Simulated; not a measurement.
# Fe3Te3As3, a composed functional: a self-consistent calculation at fixed positions

Program: an electronic-structure code (development build), plane waves with its own PAW datasets. The cell is a known structure type with other elements put in, then strained and with its atoms displaced. It was generated, and needn't be a real material.

## Input

Lengths are in Å, energies in eV and positions fractional. Keys for the starting density, mixing and convergence are left out.

```yaml
crystal:
  lattice:
    - [7.252503, 0.002736, -0.040643]
    - [-3.623883, 6.246057, 0.040629]
    - [-0.022543, 0.013007, 3.975739]
  atoms:
    - { symbol: Fe, position: [0.633444, 0.022211, 0.47627] }
    - { symbol: Fe, position: [0.336502, 0.411826, 0.433249] }
    - { symbol: Fe, position: [0.927505, 0.585559, 0.538458] }
    - { symbol: Te, position: [0.272854, 0.029509, 0.048884] }
    - { symbol: Te, position: [0.780489, 0.717015, 0.984829] }
    - { symbol: Te, position: [0.02809, 0.256018, 0.963003] }
    - { symbol: As, position: [0.962809, 0.014675, 0.514855] }
    - { symbol: As, position: [0.338869, 0.620457, 0.998464] }
    - { symbol: As, position: [0.623365, 0.328636, 0.016978] }
kpoints:
  mp_grid: { grid: [2, 2, 3], shift: [0, 0, 0] }
magnetization:
  spin_polarized: false
scf:
  occupations: { method: cold, width: 0.2771 }
hamiltonian:
  pseudopotentials: { kind: paw }
  xc:
    exchange: pbe
    correlation: pbe
    exx: { coeff: 0.126, omega: 0.217 }
basis:
  ecutwfc: 420
```

## Result

The hybrid ran on the mesh above. Its free energy and density were then corrected to a 3×3×5 mesh, by adding the change that a PBE run showed between the two meshes.

- Free energy: -48940.6587 eV per cell, -5437.8510 eV per atom (its zero depends on the PAW datasets)
- Valence electrons: 141
- k-points at the start of the run: 8
- Spin: not polarised

Electrons near each atom are the smooth valence density's integral over a sphere (radii in Å: Fe 1.40, Te 1.40, As 1.40). The spheres may overlap, only waves up to 11 Å⁻¹ are summed, and the values aren't ionic charges.

| Atom | Electrons |
|---|---|
| Fe 1 | 15.19 |
| Fe 2 | 15.61 |
| Fe 3 | 15.31 |
| Te 4 | 14.21 |
| Te 5 | 14.31 |
| Te 6 | 14.36 |
| As 7 | 14.48 |
| As 8 | 14.15 |
| As 9 | 14.24 |

Long-wave Fourier components of the smooth valence density, as its integral over the cell times exp(-iG·r), in electrons:

| h k l | d, Å | Re | Im |
|---|---|---|---|
| 1 0 0 | 6.274 | 6.37 | 3.38 |
| 1 -1 0 | 6.270 | 15.4 | 2.91 |
| 0 1 0 | 6.247 | -3.11 | -8.91 |
| 0 0 1 | 3.975 | 7.53 | -3.95 |
| 2 -1 0 | 3.626 | 26.4 | -9.81 |
| 1 1 0 | 3.613 | -3.60 | 10.9 |
| 1 -2 0 | 3.610 | -6.91 | 2.31 |
| 1 -1 -1 | 3.377 | 2.30 | -7.68 |
| 1 0 -1 | 3.368 | -3.04 | -21.4 |
| 0 1 1 | 3.364 | -13.3 | -3.23 |
| 1 0 1 | 3.348 | -17.4 | 0.99 |
| 0 1 -1 | 3.344 | -4.15 | 0.60 |
| 1 -1 1 | 3.338 | 1.02 | -12.2 |
| 2 0 0 | 3.137 | -4.17 | 14.8 |

This state isn't known to be the ground state.
